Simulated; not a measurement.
# TeMg, r2SCAN: a self-consistent calculation at fixed positions

Program: an electronic-structure code (development build), plane waves with its own PAW datasets. The cell is a known structure type with other elements put in, at an estimated volume, with no exact symmetry. It was generated, and needn't be a real material.

## Input

Lengths are in Å, energies in eV and positions fractional. Keys for the starting density, mixing and convergence are left out.

```yaml
crystal:
  lattice:
    - [-0.05864538, 3.18195174, 3.12974348]
    - [3.06336991, -0.05947607, 3.13057417]
    - [3.00972388, 3.1291364, -0.00583004]
  atoms:
    - { symbol: Te, position: [0.038046, 0.982908, 0.986425] }
    - { symbol: Mg, position: [0.2618, 0.25306, 0.232297] }
kpoints:
  mp_grid: { grid: [5, 5, 5], shift: [0.5, 0.5, 0.0] }
magnetization:
  spin_polarized: false
scf:
  occupations: { method: fermi_dirac }
  lower_state_search: "off"
hamiltonian:
  pseudopotentials: { kind: paw }
  xc: r2scan
basis:
  ecutwfc: 500
```

## Result

- Free energy: -8923.2180 eV per cell, -4461.6090 eV per atom (its zero depends on the PAW datasets)
- Energy extrapolated to zero smearing: -8923.2180 eV per cell
- Valence electrons: 26
- k-points at the start of the run: 63
- Spin: not polarised

Electrons near each atom are the smooth valence density's integral over a sphere (radii in Å: Te 1.40, Mg 1.40). The spheres may overlap, only waves up to 11 Å⁻¹ are summed, and the values aren't ionic charges.

| Atom | Electrons |
|---|---|
| Te 1 | 14.34 |
| Mg 2 | 9.01 |

Long-wave Fourier components of the smooth valence density, as the integral over the cell of the density times exp(-iG·r), in electrons:

| h k l | d, Å | Re | Im |
|---|---|---|---|
| 0 1 0 | 3.654 | 10.8 | -6.43 |
| 1 0 0 | 3.653 | 10.2 | -10.2 |
| 0 0 1 | 3.571 | 11.7 | -6.59 |
| 1 1 1 | 3.562 | 10.7 | 7.04 |
| 1 0 1 | 3.184 | 2.58 | -1.80 |
| 1 1 0 | 3.133 | 2.54 | -0.63 |
| 0 1 1 | 3.064 | 2.31 | 1.18 |
| 1 -1 0 | 2.249 | 12.7 | -2.68 |
| 0 1 -1 | 2.236 | 12.9 | -0.65 |
| 2 1 1 | 2.231 | 12.7 | -2.26 |
| 1 0 -1 | 2.193 | 12.3 | -3.25 |
| 1 2 1 | 2.189 | 12.7 | 0.40 |
| 1 1 2 | 2.169 | 12.6 | 1.04 |
| 1 -1 1 | 1.931 | 5.74 | -7.05 |

This state isn't known to be the ground state.
